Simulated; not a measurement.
# Ag2Ce2, r2SCAN: a self-consistent calculation at fixed positions

Program: an electronic-structure code (development build), plane waves with its own PAW datasets. The cell matches entry 1509184 of the Crystallography Open Database, at 0.968 times its volume per atom.

## Input

Lengths are in Å, energies in eV and positions fractional. Keys for the starting density, mixing and convergence are left out.

```yaml
crystal:
  lattice:
    - [3.69871487, 0.0, 3.76993912]
    - [0.0, 3.69871487, 0.0]
    - [3.69871487, 0.0, -3.76993912]
  atoms:
    - { symbol: Ag, position: [0.0, 0.0, 0.0] }
    - { symbol: Ag, position: [0.5, 0.0, 0.5] }
    - { symbol: Ce, position: [0.0, 0.5, 0.5] }
    - { symbol: Ce, position: [0.5, 0.5, 0.0] }
kpoints:
  mp_grid: { grid: [4, 5, 4], shift: [0.5, 0.5, 0.5] }
magnetization:
  spin_polarized: true
scf:
  occupations: { method: fermi_dirac, width: 0.1229 }
hamiltonian:
  pseudopotentials: { kind: paw }
  xc: r2scan
basis:
  ecutwfc: 500
```

## Result

- Free energy: -28388.0266 eV per cell, -7097.0067 eV per atom (its zero depends on the PAW datasets)
- Energy extrapolated to zero smearing: -28387.8847 eV per cell
- Valence electrons: 62
- k-points at the start of the run: 40 (the crystal's symmetry wasn't imposed)
- Spin: collinear
- Total spin moment of the cell: about 2.8 μB

Electrons near each atom are the smooth valence density's integral over a sphere (radii in Å: Ag 1.40, Ce 1.40). The spheres may overlap, only waves up to 11 Å⁻¹ are summed, and the values aren't ionic charges. The spin moments are the program's own, from other spheres that don't overlap.

| Atom | Electrons | Spin moment, μB |
|---|---|---|
| Ag 1 | 18.15 | 0.03 |
| Ag 2 | 18.15 | 0.03 |
| Ce 3 | 9.32 | 1.15 |
| Ce 4 | 9.32 | 1.15 |

Long-wave Fourier components of the smooth valence density, as its integral over the cell times exp(-iG·r), in electrons:

| h k l | d, Å | Re | Im |
|---|---|---|---|
| 1 0 -1 | 3.770 | 16.6 | 0.00 |
| 0 1 0 | 3.699 | 16.6 | 0.00 |
| 1 0 1 | 3.699 | 16.6 | 0.00 |
| 0 0 2 | 2.640 | 29.9 | 0.00 |
| 1 1 -1 | 2.640 | 29.9 | 0.00 |
| 1 -1 -1 | 2.640 | 29.9 | 0.00 |
| 2 0 0 | 2.640 | 29.9 | 0.00 |
| 1 1 1 | 2.615 | 29.5 | 0.00 |
| 1 -1 1 | 2.615 | 29.6 | 0.00 |
| 0 1 2 | 2.149 | 13.9 | 0.00 |
| 0 1 -2 | 2.149 | 13.9 | 0.00 |
| 2 1 0 | 2.149 | 13.9 | 0.00 |
| 2 -1 0 | 2.149 | 13.9 | 0.00 |
| 1 1 -2 | 2.001 | -0.03 | 0.00 |

This state isn't known to be the ground state. An open f shell has many self-consistent states, and a run often ends in a higher one.
